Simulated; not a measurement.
# Hf4Pd4Eu4, PBE: a self-consistent calculation at fixed positions

Program: an electronic-structure code (development build), plane waves with its own PAW datasets. The cell is a known structure type with other elements put in, at an estimated volume. It was generated, and needn't be a real material.

## Input

Lengths are in Å, energies in eV and positions fractional. Keys for the starting density, mixing and convergence are left out.

```yaml
crystal:
  lattice:
    - [7.374347, 0.0, 0.0]
    - [0.0, 4.348087, 0.0]
    - [0.0, 0.0, 8.538978]
  atoms:
    - { symbol: Hf, position: [0.14035, 0.25, 0.06277] }
    - { symbol: Hf, position: [0.35965, 0.75, 0.56277] }
    - { symbol: Hf, position: [0.64035, 0.25, 0.43723] }
    - { symbol: Hf, position: [0.85965, 0.75, 0.93723] }
    - { symbol: Pd, position: [0.2651, 0.25, 0.37271] }
    - { symbol: Pd, position: [0.2349, 0.75, 0.87271] }
    - { symbol: Pd, position: [0.7651, 0.25, 0.12729] }
    - { symbol: Pd, position: [0.7349, 0.75, 0.62729] }
    - { symbol: Eu, position: [0.033, 0.25, 0.68027] }
    - { symbol: Eu, position: [0.467, 0.75, 0.18027] }
    - { symbol: Eu, position: [0.533, 0.25, 0.81973] }
    - { symbol: Eu, position: [0.967, 0.75, 0.31973] }
kpoints:
  mp_grid: { grid: [3, 4, 2], shift: [0.5, 0.0, 0.0] }
magnetization:
  spin_polarized: false
scf:
  occupations: { method: fermi_dirac }
  lower_state_search: "off"
hamiltonian:
  pseudopotentials: { kind: paw }
  xc: pbe
basis:
  ecutwfc: 420
```

## Result

- Free energy: -125821.1624 eV per cell, -10485.0969 eV per atom (its zero depends on the PAW datasets)
- Energy extrapolated to zero smearing: -125819.3852 eV per cell
- Valence electrons: 244
- k-points at the start of the run: 12
- Spin: not polarised

Electrons near each atom are the smooth valence density's integral over a sphere (radii in Å: Hf 1.40, Pd 1.40, Eu 1.40). The spheres may overlap, only waves up to 11 Å⁻¹ are summed, and the values aren't ionic charges.

| Atom | Electrons |
|---|---|
| Hf 1 | 23.97 |
| Hf 2 | 23.97 |
| Hf 3 | 23.97 |
| Hf 4 | 23.97 |
| Pd 5 | 17.43 |
| Pd 6 | 17.43 |
| Pd 7 | 17.43 |
| Pd 8 | 17.43 |
| Eu 9 | 14.80 |
| Eu 10 | 14.80 |
| Eu 11 | 14.80 |
| Eu 12 | 14.80 |

Long-wave Fourier components of the smooth valence density, as its integral over the cell times exp(-iG·r), in electrons:

| h k l | d, Å | Re | Im |
|---|---|---|---|
| 1 0 1 | 5.581 | 34.3 | 0.00 |
| 1 0 -1 | 5.581 | 34.3 | 0.00 |
| 0 0 2 | 4.269 | 25.3 | 0.00 |
| 0 1 1 | 3.875 | -27.8 | 0.00 |
| 0 1 -1 | 3.875 | 27.8 | 0.00 |
| 1 0 2 | 3.695 | 3.48 | 0.00 |
| 1 0 -2 | 3.695 | -3.48 | 0.00 |
| 2 0 0 | 3.687 | -26.1 | 0.00 |
| 1 1 1 | 3.430 | -14.2 | 0.00 |
| 1 1 -1 | 3.430 | -14.2 | 0.00 |
| 1 -1 1 | 3.430 | 14.2 | 0.00 |
| 1 -1 -1 | 3.430 | 14.2 | 0.00 |
| 2 0 1 | 3.385 | -5.78 | 0.00 |
| 2 0 -1 | 3.385 | 5.78 | 0.00 |

This state isn't known to be the ground state.
